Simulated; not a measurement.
# Pt4Co3Ir, a composed functional: a self-consistent calculation at fixed positions

Program: an electronic-structure code (development build), plane waves with its own PAW datasets. The cell is a crystal's, with a point defect. It was generated, and needn't be a real material.

## Input

Lengths are in Å, energies in eV and positions fractional. Keys for the starting density, mixing and convergence are left out.

```yaml
crystal:
  lattice:
    - [5.343722, 0.003832, 0.021708]
    - [0.003832, 5.358856, 0.035523]
    - [0.014859, 0.024315, 3.641163]
  atoms:
    - { symbol: Pt, position: [0.282758, 0.278855, 0.502129] }
    - { symbol: Pt, position: [0.24403, 0.753217, 0.488333] }
    - { symbol: Pt, position: [0.754838, 0.251364, 0.47455] }
    - { symbol: Pt, position: [0.741623, 0.732088, 0.528539] }
    - { symbol: Co, position: [0.024872, 0.995853, 0.010554] }
    - { symbol: Co, position: [0.986208, 0.472062, 0.969229] }
    - { symbol: Ir, position: [0.486682, 0.992877, 0.001192] }
    - { symbol: Co, position: [0.502554, 0.483112, 0.988866] }
kpoints:
  mp_grid: { grid: [4, 4, 5], shift: [0.0, 0.5, 0.0] }
magnetization:
  spin_polarized: false
scf:
  occupations: { method: fermi_dirac }
  lower_state_search: "off"
hamiltonian:
  pseudopotentials: { kind: paw }
  xc: { exchange: { pbe: 0.58, rpbe: 0.42 }, correlation: lda }
basis:
  ecutwfc: 420
```

## Result

- Free energy: -77979.4448 eV per cell, -9747.4306 eV per atom (its zero depends on the PAW datasets)
- Energy extrapolated to zero smearing: -77979.1817 eV per cell
- Valence electrons: 140
- k-points at the start of the run: 40
- Spin: not polarised

Electrons near each atom are the smooth valence density's integral over a sphere (radii in Å: Pt 1.40, Co 1.39, Ir 1.40). The spheres may overlap, only waves up to 11 Å⁻¹ are summed, and the values aren't ionic charges.

| Atom | Electrons |
|---|---|
| Pt 1 | 17.44 |
| Pt 2 | 17.36 |
| Pt 3 | 17.37 |
| Pt 4 | 17.29 |
| Co 5 | 16.92 |
| Co 6 | 16.99 |
| Ir 7 | 16.33 |
| Co 8 | 17.20 |

Long-wave Fourier components of the smooth valence density, as its integral over the cell times exp(-iG·r), in electrons:

| h k l | d, Å | Re | Im |
|---|---|---|---|
| 0 1 0 | 5.359 | -5.10 | -3.11 |
| 1 0 0 | 5.344 | -1.91 | -1.69 |
| 1 1 0 | 3.786 | 3.49 | -3.25 |
| 1 -1 0 | 3.781 | 1.70 | -5.03 |
| 0 0 1 | 3.641 | 2.53 | 2.10 |
| 0 1 1 | 3.030 | -1.30 | -7.27 |
| 1 0 1 | 3.020 | 3.08 | -0.90 |
| 1 0 -1 | 2.998 | 5.55 | -2.04 |
| 0 1 -1 | 2.993 | 2.99 | 1.65 |
| 0 2 0 | 2.679 | 5.51 | 9.86 |
| 2 0 0 | 2.672 | 5.74 | 2.20 |
| 1 1 1 | 2.644 | 3.33 | -12.6 |
| 1 -1 -1 | 2.627 | 3.19 | -3.64 |
| 1 -1 1 | 2.618 | 2.92 | 0.13 |

This state isn't known to be the ground state.
